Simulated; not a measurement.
# Au4P6, ωPBEh: a self-consistent calculation at fixed positions

Program: an electronic-structure code (development build), plane waves with its own PAW datasets. The cell matches entry 2105391 of the Crystallography Open Database, at 0.985 times its volume per atom.

## Input

Lengths are in Å, energies in eV and positions fractional. Keys for the starting density, mixing and convergence are left out.

```yaml
crystal:
  lattice:
    - [5.832823, 0.0, 0.0]
    - [2.916412, -7.182341, 0.0]
    - [1.46698, 0.0, -4.412472]
  atoms:
    - { symbol: Au, position: [0.1086, 0.7828, 0.0] }
    - { symbol: Au, position: [0.8914, 0.2172, 0.0] }
    - { symbol: Au, position: [0.5, 0.5, 0.5] }
    - { symbol: Au, position: [0.0, 0.5, 0.5] }
    - { symbol: P, position: [0.6848, 0.0, 0.526] }
    - { symbol: P, position: [0.3152, 0.0, 0.474] }
    - { symbol: P, position: [0.5526, 0.2422, 0.8188] }
    - { symbol: P, position: [0.2052, 0.2422, 0.1812] }
    - { symbol: P, position: [0.4474, 0.7578, 0.1812] }
    - { symbol: P, position: [0.7948, 0.7578, 0.8188] }
kpoints:
  mp_grid: { grid: [2, 2, 3], shift: [0, 0, 0] }
magnetization:
  spin_polarized: false
scf:
  occupations: { method: methfessel_paxton, width: 0.0498 }
hamiltonian:
  pseudopotentials: { kind: paw }
  xc: wpbeh
basis:
  ecutwfc: 420
```

## Result

The hybrid ran on the mesh above. Its free energy and density were then corrected to a 4×3×4 mesh, by adding the change that a PBE run showed between the two meshes.

- Free energy: -57104.9450 eV per cell, -5710.4945 eV per atom (its zero depends on the PAW datasets)
- Valence electrons: 106
- k-points at the start of the run: 6
- Spin: not polarised

Electrons near each atom are the smooth valence density's integral over a sphere (radii in Å: Au 1.40, P 1.39). The spheres may overlap, only waves up to 11 Å⁻¹ are summed, and the values aren't ionic charges.

| Atom | Electrons |
|---|---|
| Au 1 | 18.03 |
| Au 2 | 18.03 |
| Au 3 | 18.03 |
| Au 4 | 18.03 |
| P 5 | 4.80 |
| P 6 | 4.80 |
| P 7 | 5.09 |
| P 8 | 5.09 |
| P 9 | 5.09 |
| P 10 | 5.09 |

Long-wave Fourier components of the smooth valence density, as its integral over the cell times exp(-iG·r), in electrons:

| h k l | d, Å | Re | Im |
|---|---|---|---|
| 0 1 0 | 7.182 | -18.5 | 0.00 |
| 1 0 0 | 5.165 | 17.4 | 0.00 |
| 1 1 0 | 5.165 | 17.4 | 0.00 |
| 0 0 1 | 4.412 | -0.87 | 0.00 |
| 1 0 1 | 3.984 | 15.6 | 0.00 |
| 1 1 1 | 3.984 | 15.6 | 0.00 |
| 0 1 1 | 3.760 | 28.6 | 0.00 |
| 0 1 -1 | 3.760 | 28.6 | 0.00 |
| 1 2 0 | 3.621 | -11.4 | 0.00 |
| 1 -1 0 | 3.621 | -11.4 | 0.00 |
| 0 2 0 | 3.591 | -2.39 | 0.00 |
| 1 2 1 | 3.134 | -5.34 | 0.00 |
| 1 -1 1 | 3.134 | -5.34 | 0.00 |
| 1 0 -1 | 2.953 | 22.7 | 0.00 |

This state isn't known to be the ground state.
